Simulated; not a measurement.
# F12Sb2Ag, PBE: a self-consistent calculation at fixed positions

Program: an electronic-structure code (development build), plane waves with its own PAW datasets. The cell is a known structure type with other elements put in, then strained and with its atoms displaced. It was generated, and needn't be a real material.

## Input

Lengths are in Å, energies in eV and positions fractional. Keys for the starting density, mixing and convergence are left out.

```yaml
crystal:
  lattice:
    - [5.049798, 0.012231, 0.069935]
    - [2.286814, 4.771711, -0.031911]
    - [0.282535, 2.05161, 8.234316]
  atoms:
    - { symbol: F, position: [0.329754, 0.239837, 0.220561] }
    - { symbol: F, position: [0.701851, 0.748957, 0.782108] }
    - { symbol: F, position: [0.148431, 0.81213, 0.286149] }
    - { symbol: F, position: [0.869744, 0.185931, 0.716036] }
    - { symbol: F, position: [0.68571, 0.756525, 0.129376] }
    - { symbol: F, position: [0.311176, 0.221894, 0.872118] }
    - { symbol: F, position: [0.771176, 0.260754, 0.357822] }
    - { symbol: F, position: [0.231222, 0.738365, 0.627088] }
    - { symbol: Sb, position: [0.7277, 0.018667, 0.243541] }
    - { symbol: Sb, position: [0.287916, 0.961361, 0.773764] }
    - { symbol: F, position: [0.697155, 0.76971, 0.41561] }
    - { symbol: F, position: [0.319479, 0.211779, 0.582892] }
    - { symbol: F, position: [0.80546, 0.259941, 0.041064] }
    - { symbol: F, position: [0.204034, 0.745684, 0.958806] }
    - { symbol: Ag, position: [0.504403, 0.505686, 0.504546] }
kpoints:
  mp_grid: { grid: [4, 4, 2], shift: [0.0, 0.5, 0.5] }
magnetization:
  spin_polarized: false
scf:
  occupations: { method: fermi_dirac }
  lower_state_search: "off"
hamiltonian:
  pseudopotentials: { kind: paw }
  xc: pbe
basis:
  ecutwfc: 420
```

## Result

- Free energy: -30253.9725 eV per cell, -2016.9315 eV per atom (its zero depends on the PAW datasets)
- Energy extrapolated to zero smearing: -30253.9043 eV per cell
- Valence electrons: 133
- k-points at the start of the run: 16
- Spin: not polarised

Electrons near each atom are the smooth valence density's integral over a sphere (radii in Å: F 0.96, Sb 1.40, Ag 1.40). The spheres may overlap, only waves up to 11 Å⁻¹ are summed, and the values aren't ionic charges.

| Atom | Electrons |
|---|---|
| F 1 | 6.76 |
| F 2 | 6.71 |
| F 3 | 6.73 |
| F 4 | 6.73 |
| F 5 | 6.69 |
| F 6 | 6.77 |
| F 7 | 6.80 |
| F 8 | 6.79 |
| Sb 9 | 14.51 |
| Sb 10 | 14.36 |
| F 11 | 6.87 |
| F 12 | 6.78 |
| F 13 | 6.64 |
| F 14 | 6.71 |
| Ag 15 | 18.35 |

Long-wave Fourier components of the smooth valence density, as the integral over the cell of the density times exp(-iG·r), in electrons:

| h k l | d, Å | Re | Im |
|---|---|---|---|
| 0 0 1 | 8.256 | -13.4 | -0.18 |
| 0 1 0 | 4.640 | 13.9 | 2.14 |
| 1 0 0 | 4.542 | -20.4 | 0.76 |
| 0 1 1 | 4.510 | 13.2 | -0.81 |
| 1 1 0 | 4.319 | 14.8 | -2.46 |
| 0 0 2 | 4.128 | -13.6 | 1.61 |
| 1 1 1 | 4.102 | 8.08 | -1.30 |
| 1 0 -1 | 4.081 | -11.0 | -0.89 |
| 1 0 1 | 3.885 | 40.2 | -1.11 |
| 0 1 -1 | 3.700 | 16.0 | -0.56 |
| 1 1 -1 | 3.601 | -34.0 | -0.90 |
| 0 1 2 | 3.509 | -38.4 | 3.44 |
| 1 1 2 | 3.251 | 18.6 | -2.59 |
| 1 0 -2 | 3.147 | -9.91 | -2.27 |

This state isn't known to be the ground state.
